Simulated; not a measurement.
# O4Li3, r2SCAN: a self-consistent calculation at fixed positions

Program: an electronic-structure code (development build), plane waves with its own PAW datasets. The system is an isolated atom, molecule or cluster in a periodic box.

## Input

Lengths are in Å, energies in eV and positions fractional. Keys for the starting density, mixing and convergence are left out.

```yaml
crystal:
  lattice:
    - [12.069887, 0.0, 0.0]
    - [0.0, 13.856222, 0.0]
    - [0.0, 0.0, 12.710504]
  atoms:
    - { symbol: O, position: [0.395282319, 0.6055346, 0.527681264] }
    - { symbol: Li, position: [0.436441395, 0.655677234, 0.401595209] }
    - { symbol: O, position: [0.604717681, 0.478127549, 0.624640147] }
    - { symbol: O, position: [0.454749265, 0.362746684, 0.500640039] }
    - { symbol: Li, position: [0.496425543, 0.499921156, 0.515443952] }
    - { symbol: Li, position: [0.562505887, 0.344322766, 0.619672941] }
    - { symbol: O, position: [0.543837986, 0.552611672, 0.375359853] }
kpoints:
  mp_grid: { grid: [1, 1, 1], shift: [0.0, 0.0, 0.0] }
magnetization:
  spin_polarized: false
scf:
  occupations: { method: fermi_dirac }
  lower_state_search: "off"
hamiltonian:
  pseudopotentials: { kind: paw }
  xc: r2scan
total_charge: 1
basis:
  ecutwfc: 500
```

## Result

- Free energy: -2867.4877 eV per cell, -409.6411 eV per atom (its zero depends on the PAW datasets)
- Energy extrapolated to zero smearing: -2867.1103 eV per cell
- Valence electrons: 32
- k-points at the start of the run: 1
- Spin: not polarised

Electrons near each atom are the smooth valence density's integral over a sphere (radii in Å: O 0.95, Li 1.40). The spheres may overlap, only waves up to 11 Å⁻¹ are summed, and the values aren't ionic charges.

| Atom | Electrons |
|---|---|
| O 1 | 5.24 |
| Li 2 | 3.08 |
| O 3 | 5.22 |
| O 4 | 5.20 |
| Li 5 | 3.55 |
| Li 6 | 2.78 |
| O 7 | 5.19 |

Long-wave Fourier components of the smooth valence density, as its integral over the cell times exp(-iG·r), in electrons:

| h k l | d, Å | Re | Im |
|---|---|---|---|
| 0 1 0 | 13.856 | -25.7 | 0.28 |
| 0 0 1 | 12.710 | -26.7 | 1.57 |
| 1 0 0 | 12.070 | -27.9 | -0.13 |
| 0 1 1 | 9.367 | 24.8 | -1.46 |
| 0 1 -1 | 9.367 | 17.6 | 1.35 |
| 1 1 0 | 9.101 | 24.7 | -0.90 |
| 1 -1 0 | 9.101 | 20.0 | -1.32 |
| 1 0 1 | 8.752 | 21.5 | 1.07 |
| 1 0 -1 | 8.752 | 25.2 | 2.25 |
| 1 1 1 | 7.400 | -22.2 | 0.81 |
| 1 1 -1 | 7.400 | -18.7 | -2.46 |
| 1 -1 1 | 7.400 | -11.6 | -0.55 |
| 1 -1 -1 | 7.400 | -21.4 | 0.73 |
| 0 2 0 | 6.928 | 11.5 | -1.88 |

This state isn't known to be the ground state.
